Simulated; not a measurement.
# Ba2Ge2Cd, PBEsol: a self-consistent calculation at fixed positions

Program: an electronic-structure code (development build), plane waves with its own PAW datasets. The cell is a crystal's, with a point defect. It was generated, and needn't be a real material.

## Input

Lengths are in Å, energies in eV and positions fractional. Keys for the starting density, mixing and convergence are left out.

```yaml
crystal:
  lattice:
    - [4.584084, 0.05032, -0.02826]
    - [-2.248463, 3.94804, -0.036556]
    - [-0.05652, -0.117054, 9.238398]
  atoms:
    - { symbol: Ba, position: [0.971884, 0.043048, 0.970276] }
    - { symbol: Ba, position: [0.990564, 0.973026, 0.491385] }
    - { symbol: Ge, position: [0.324774, 0.673493, 0.741433] }
    - { symbol: Ge, position: [0.62273, 0.281716, 0.263583] }
    - { symbol: Cd, position: [0.333162, 0.699821, 0.287926] }
kpoints:
  mp_grid: { grid: [5, 5, 2], shift: [0.0, 0.5, 0.5] }
magnetization:
  spin_polarized: false
scf:
  occupations: { method: fermi_dirac }
  lower_state_search: "off"
hamiltonian:
  pseudopotentials: { kind: paw }
  xc: pbesol
basis:
  ecutwfc: 420
```

## Result

- Free energy: -28417.0816 eV per cell, -5683.4163 eV per atom (its zero depends on the PAW datasets)
- Energy extrapolated to zero smearing: -28417.0149 eV per cell
- Valence electrons: 68
- k-points at the start of the run: 25
- Spin: not polarised

Electrons near each atom are the smooth valence density's integral over a sphere (radii in Å: Ba 1.40, Ge 1.40, Cd 1.40). The spheres may overlap, only waves up to 11 Å⁻¹ are summed, and the values aren't ionic charges.

| Atom | Electrons |
|---|---|
| Ba 1 | 7.34 |
| Ba 2 | 7.38 |
| Ge 3 | 12.61 |
| Ge 4 | 12.99 |
| Cd 5 | 18.93 |

Long-wave Fourier components of the smooth valence density, as its integral over the cell times exp(-iG·r), in electrons:

| h k l | d, Å | Re | Im |
|---|---|---|---|
| 0 0 1 | 9.236 | -6.54 | -17.3 |
| 0 0 2 | 4.618 | -26.5 | 11.2 |
| 1 0 0 | 4.008 | -10.7 | -14.6 |
| 0 1 0 | 3.971 | -2.20 | 13.3 |
| 1 -1 0 | 3.933 | -13.3 | 12.9 |
| 1 0 -1 | 3.708 | -1.64 | -7.30 |
| 0 1 -1 | 3.682 | 7.20 | -7.29 |
| 1 0 1 | 3.646 | 6.70 | 14.2 |
| 1 -1 1 | 3.621 | -4.50 | 9.95 |
| 0 1 1 | 3.616 | -4.41 | -2.73 |
| 1 -1 -1 | 3.615 | 9.90 | -9.72 |
| 0 0 3 | 3.079 | 12.5 | 11.5 |
| 1 0 -2 | 3.062 | 21.0 | 15.3 |
| 0 1 -2 | 3.049 | 19.9 | -10.6 |

This state isn't known to be the ground state.
